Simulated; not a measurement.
# SeTm, PBEsol: a self-consistent calculation at fixed positions

Program: an electronic-structure code (development build), plane waves with its own PAW datasets. The cell is strained, with displaced atoms. It was generated, and needn't be a real material.

## Input

Lengths are in Å, energies in eV and positions fractional. Keys for the starting density, mixing and convergence are left out.

```yaml
crystal:
  lattice:
    - [-0.006672, 2.850084, 2.849163]
    - [2.851182, -0.012171, 2.854662]
    - [2.851768, 2.85617, -0.012758]
  atoms:
    - { symbol: Se, position: [0.031672, 0.000828, 0.982794] }
    - { symbol: Tm, position: [0.511523, 0.489991, 0.476557], spin: 2, spin_axis: [1.0, 0.0, 0.0] }
kpoints:
  mp_grid: { grid: [6, 5, 5], shift: [0.5, 0.5, 0.5] }
magnetization:
  noncollinear: true
  spin_orbit: false
  spin_spiral: { q: [0.166667, 0.0, 0.0] }
scf:
  occupations: { method: fermi_dirac }
hamiltonian:
  pseudopotentials: { kind: paw }
  xc: pbesol
basis:
  ecutwfc: 420
```

## Result

- Free energy: -18223.7771 eV per cell, -9111.8885 eV per atom (its zero depends on the PAW datasets)
- Energy extrapolated to zero smearing: -18223.6466 eV per cell
- Valence electrons: 39
- k-points at the start of the run: 75
- Spin: spinor wavefunctions

Electrons near each atom are the smooth valence density's integral over a sphere (radii in Å: Se 1.40, Tm 1.40). The spheres may overlap, only waves up to 11 Å⁻¹ are summed, and the values aren't ionic charges. The spin moments are the program's own, under a smooth weight round each atom that overlaps its neighbours', so an atom can show some of a neighbour's spin and they needn't add up to the total. Each is in the spiral's frame at its atom.

| Atom | Electrons | Spin moment (x, y, z), μB |
|---|---|---|
| Se 1 | 15.17 | 0.00, 0.00, 0.00 |
| Tm 2 | 20.91 | 1.17, 0.00, 0.00 |

Long-wave Fourier components of the smooth valence density, as the integral over the cell of the density times exp(-iG·r), in electrons:

| h k l | d, Å | Re | Im |
|---|---|---|---|
| 0 0 1 | 3.307 | -4.92 | -1.19 |
| 0 1 0 | 3.306 | -5.01 | -1.11 |
| 1 0 0 | 3.298 | -5.22 | -1.10 |
| 1 1 1 | 3.287 | -4.92 | -3.41 |
| 1 0 1 | 2.859 | 25.8 | 0.19 |
| 1 1 0 | 2.858 | 25.7 | -2.29 |
| 0 1 1 | 2.855 | 25.5 | 4.28 |
| 0 1 -1 | 2.028 | 19.6 | -1.89 |
| 1 0 -1 | 2.022 | 19.0 | -4.94 |
| 1 -1 0 | 2.022 | 19.4 | -3.10 |
| 1 1 2 | 2.018 | 19.1 | 3.40 |
| 1 2 1 | 2.017 | 19.3 | 1.55 |
| 2 1 1 | 2.015 | 19.2 | -1.51 |
| 1 -1 1 | 1.728 | -3.36 | -0.67 |

This state isn't known to be the ground state. An open f shell has many self-consistent states, and a run often ends in a higher one.
